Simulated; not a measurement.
# Ir5Th, HSE06: a self-consistent calculation at fixed positions

Program: an electronic-structure code (development build), plane waves with its own PAW datasets. The cell is strained, with displaced atoms. It was generated, and needn't be a real material.

## Input

Lengths are in Å, energies in eV and positions fractional. Keys for the starting density, mixing and convergence are left out.

```yaml
crystal:
  lattice:
    - [5.356981, -0.0883, -0.119342]
    - [-2.754961, 4.660705, 0.176771]
    - [-0.096282, 0.109088, 4.180807]
  atoms:
    - { symbol: Ir, position: [0.360653, 0.681962, 0.029569], spin: 1.0 }
    - { symbol: Ir, position: [0.633812, 0.287494, 0.004464], spin: 1.0 }
    - { symbol: Ir, position: [0.477105, 0.003102, 0.523657], spin: 1.0 }
    - { symbol: Ir, position: [0.50853, 0.495766, 0.478714], spin: 1.0 }
    - { symbol: Ir, position: [0.989189, 0.47861, 0.484211], spin: 1.0 }
    - { symbol: Th, position: [0.014804, 0.992175, 0.973713] }
kpoints:
  mp_grid: { grid: [2, 2, 3], shift: [0, 0, 0] }
magnetization:
  spin_polarized: true
scf:
  occupations: { method: fermi_dirac }
hamiltonian:
  pseudopotentials: { kind: paw }
  xc: hse06
basis:
  ecutwfc: 420
```

## Result

The hybrid ran on the mesh above. Its free energy and density were then corrected to a 4×4×4 mesh, by adding the change that a PBE run showed between the two meshes.

- Free energy: -72922.6685 eV per cell, -12153.7781 eV per atom (its zero depends on the PAW datasets)
- Valence electrons: 97
- k-points at the start of the run: 8
- Spin: collinear, with every site's spin moment under 0.01 μB

Electrons near each atom are the smooth valence density's integral over a sphere (radii in Å: Ir 1.40, Th 1.40). The spheres may overlap, only waves up to 11 Å⁻¹ are summed, and the values aren't ionic charges.

| Atom | Electrons |
|---|---|
| Ir 1 | 16.39 |
| Ir 2 | 16.47 |
| Ir 3 | 16.49 |
| Ir 4 | 16.34 |
| Ir 5 | 16.24 |
| Th 6 | 8.51 |

Long-wave Fourier components of the smooth valence density, as its integral over the cell times exp(-iG·r), in electrons:

| h k l | d, Å | Re | Im |
|---|---|---|---|
| 1 -1 0 | 4.692 | -19.7 | -2.38 |
| 0 1 0 | 4.610 | -14.9 | -2.91 |
| 1 0 0 | 4.566 | -23.6 | -1.27 |
| 0 0 1 | 4.174 | -6.24 | -2.72 |
| 1 -1 -1 | 3.223 | 2.23 | 2.09 |
| 0 1 1 | 3.175 | 9.13 | 6.85 |
| 1 0 -1 | 3.100 | 1.39 | -1.21 |
| 1 0 1 | 3.062 | -0.29 | 0.66 |
| 1 -1 1 | 3.023 | 5.32 | 1.64 |
| 0 1 -1 | 3.019 | 5.96 | -4.08 |
| 1 -2 0 | 2.702 | 11.0 | -6.05 |
| 2 -1 0 | 2.675 | 10.6 | 2.10 |
| 1 1 0 | 2.630 | 9.94 | -1.35 |
| 2 -2 0 | 2.346 | 16.1 | 0.80 |

This state isn't known to be the ground state.
